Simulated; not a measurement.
# S4As4Ni4, PBE: a self-consistent calculation at fixed positions

Program: an electronic-structure code (development build), plane waves with its own PAW datasets. The cell matches entry 1529673 of the Crystallography Open Database, at 0.988 times its volume per atom.

## Input

Lengths are in Å, energies in eV and positions fractional. Keys for the starting density, mixing and convergence are left out.

```yaml
crystal:
  lattice:
    - [5.657689, 0.0, 0.0]
    - [0.0, 5.657689, 0.0]
    - [0.0, 0.0, 5.657689]
  atoms:
    - { symbol: S, position: [0.645, 0.645, 0.645] }
    - { symbol: S, position: [0.855, 0.355, 0.145] }
    - { symbol: S, position: [0.145, 0.855, 0.355] }
    - { symbol: S, position: [0.355, 0.145, 0.855] }
    - { symbol: As, position: [0.41, 0.41, 0.41] }
    - { symbol: As, position: [0.09, 0.59, 0.91] }
    - { symbol: As, position: [0.91, 0.09, 0.59] }
    - { symbol: As, position: [0.59, 0.91, 0.09] }
    - { symbol: Ni, position: [0.0, 0.0, 0.0] }
    - { symbol: Ni, position: [0.5, 0.0, 0.5] }
    - { symbol: Ni, position: [0.5, 0.5, 0.0] }
    - { symbol: Ni, position: [0.0, 0.5, 0.5] }
kpoints:
  mp_grid: { grid: [3, 3, 3], shift: [0.5, 0.5, 0.5] }
magnetization:
  spin_polarized: false
scf:
  occupations: { method: fermi_dirac }
  lower_state_search: "off"
hamiltonian:
  pseudopotentials: { kind: paw }
  xc: pbe
basis:
  ecutwfc: 420
```

## Result

- Free energy: -46394.3858 eV per cell, -3866.1988 eV per atom (its zero depends on the PAW datasets)
- Energy extrapolated to zero smearing: -46394.2743 eV per cell
- Valence electrons: 156
- k-points at the start of the run: 4
- Spin: not polarised

Electrons near each atom are the smooth valence density's integral over a sphere (radii in Å: S 1.32, As 1.40, Ni 1.38). The spheres may overlap, only waves up to 11 Å⁻¹ are summed, and the values aren't ionic charges.

| Atom | Electrons |
|---|---|
| S 1 | 5.49 |
| S 2 | 5.49 |
| S 3 | 5.49 |
| S 4 | 5.49 |
| As 5 | 14.08 |
| As 6 | 14.08 |
| As 7 | 14.08 |
| As 8 | 14.08 |
| Ni 9 | 17.91 |
| Ni 10 | 17.91 |
| Ni 11 | 17.91 |
| Ni 12 | 17.91 |

Long-wave Fourier components of the smooth valence density, as its integral over the cell times exp(-iG·r), in electrons:

| h k l | d, Å | Re | Im |
|---|---|---|---|
| 0 1 1 | 4.001 | 0.00 | 14.0 |
| 0 1 -1 | 4.001 | 0.00 | 14.0 |
| 1 0 1 | 4.001 | 0.00 | 14.0 |
| 1 0 -1 | 4.001 | 0.00 | -14.0 |
| 1 1 0 | 4.001 | 0.00 | 14.0 |
| 1 -1 0 | 4.001 | 0.00 | 14.0 |
| 1 1 1 | 3.267 | 28.6 | 0.71 |
| 1 1 -1 | 3.267 | 28.6 | -0.71 |
| 1 -1 1 | 3.267 | 28.6 | -0.71 |
| 1 -1 -1 | 3.267 | 28.6 | 0.71 |
| 0 0 2 | 2.829 | 66.9 | 0.00 |
| 0 2 0 | 2.829 | 66.9 | 0.00 |
| 2 0 0 | 2.829 | 66.9 | 0.00 |
| 0 1 2 | 2.530 | 0.00 | -22.6 |

This state isn't known to be the ground state.
